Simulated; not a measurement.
# FeCo, LDA: a self-consistent calculation at fixed positions

Program: an electronic-structure code (development build), plane waves with its own PAW datasets. The cell is a known structure type with other elements put in, at an estimated volume. It was generated, and needn't be a real material.

## Input

Lengths are in Å, energies in eV and positions fractional. Keys for the starting density, mixing and convergence are left out.

```yaml
crystal:
  lattice:
    - [2.43387488, 0.0, 0.0]
    - [0.0, 2.43387488, 0.0]
    - [0.0, 0.0, 3.44201887]
  atoms:
    - { symbol: Fe, position: [0.0, 0.0, 0.0], spin: 3.25, spin_axis: [0.0, 0.0, 1.0] }
    - { symbol: Co, position: [0.5, 0.5, 0.5], spin: 2.44, spin_axis: [0.86603, 0.0, -0.5] }
kpoints:
  mp_grid: { grid: [7, 7, 5], shift: [0.5, 0.5, 0.0] }
magnetization:
  noncollinear: true
  spin_orbit: false
scf:
  occupations: { method: fermi_dirac }
hamiltonian:
  pseudopotentials: { kind: paw }
  xc: lda
basis:
  ecutwfc: 420
```

## Result

The moments were held by a constraint that the input above leaves out: spin_locking {"lock_directions": true}.

- Free energy: -9482.6943 eV per cell, -4741.3472 eV per atom (its zero depends on the PAW datasets)
- Energy extrapolated to zero smearing: -9482.6320 eV per cell
- Valence electrons: 33
- k-points at the start of the run: 30
- Spin: spinor wavefunctions
- Total spin moment of the cell: about (0.0, 0.0, 1.2) μB

Electrons near each atom are the smooth valence density's integral over a sphere (radii in Å: Fe 1.40, Co 1.39). The spheres may overlap, only waves up to 11 Å⁻¹ are summed, and the values aren't ionic charges. The spin moments are the program's own, under a smooth weight round each atom that overlaps its neighbours', so an atom can show some of a neighbour's spin and they needn't add up to the total.

| Atom | Electrons | Spin moment (x, y, z), μB |
|---|---|---|
| Fe 1 | 16.46 | 0.00, 0.00, 1.19 |
| Co 2 | 17.42 | 0.00, 0.00, 0.04 |

Long-wave Fourier components of the smooth valence density, as its integral over the cell times exp(-iG·r), in electrons:

| h k l | d, Å | Re | Im |
|---|---|---|---|
| 0 0 1 | 3.442 | -1.14 | 0.00 |
| 0 1 0 | 2.434 | -1.18 | 0.00 |
| 1 0 0 | 2.434 | -1.18 | 0.00 |
| 0 1 1 | 1.987 | 17.7 | 0.00 |
| 0 1 -1 | 1.987 | 17.7 | 0.00 |
| 1 0 1 | 1.987 | 17.7 | 0.00 |
| 1 0 -1 | 1.987 | 17.7 | 0.00 |
| 0 0 2 | 1.721 | 15.3 | 0.00 |
| 1 1 0 | 1.721 | 15.3 | 0.00 |
| 1 -1 0 | 1.721 | 15.3 | 0.00 |
| 1 1 1 | 1.539 | -1.16 | 0.00 |
| 1 1 -1 | 1.539 | -1.16 | 0.00 |
| 1 -1 1 | 1.539 | -1.16 | 0.00 |
| 1 -1 -1 | 1.539 | -1.16 | 0.00 |
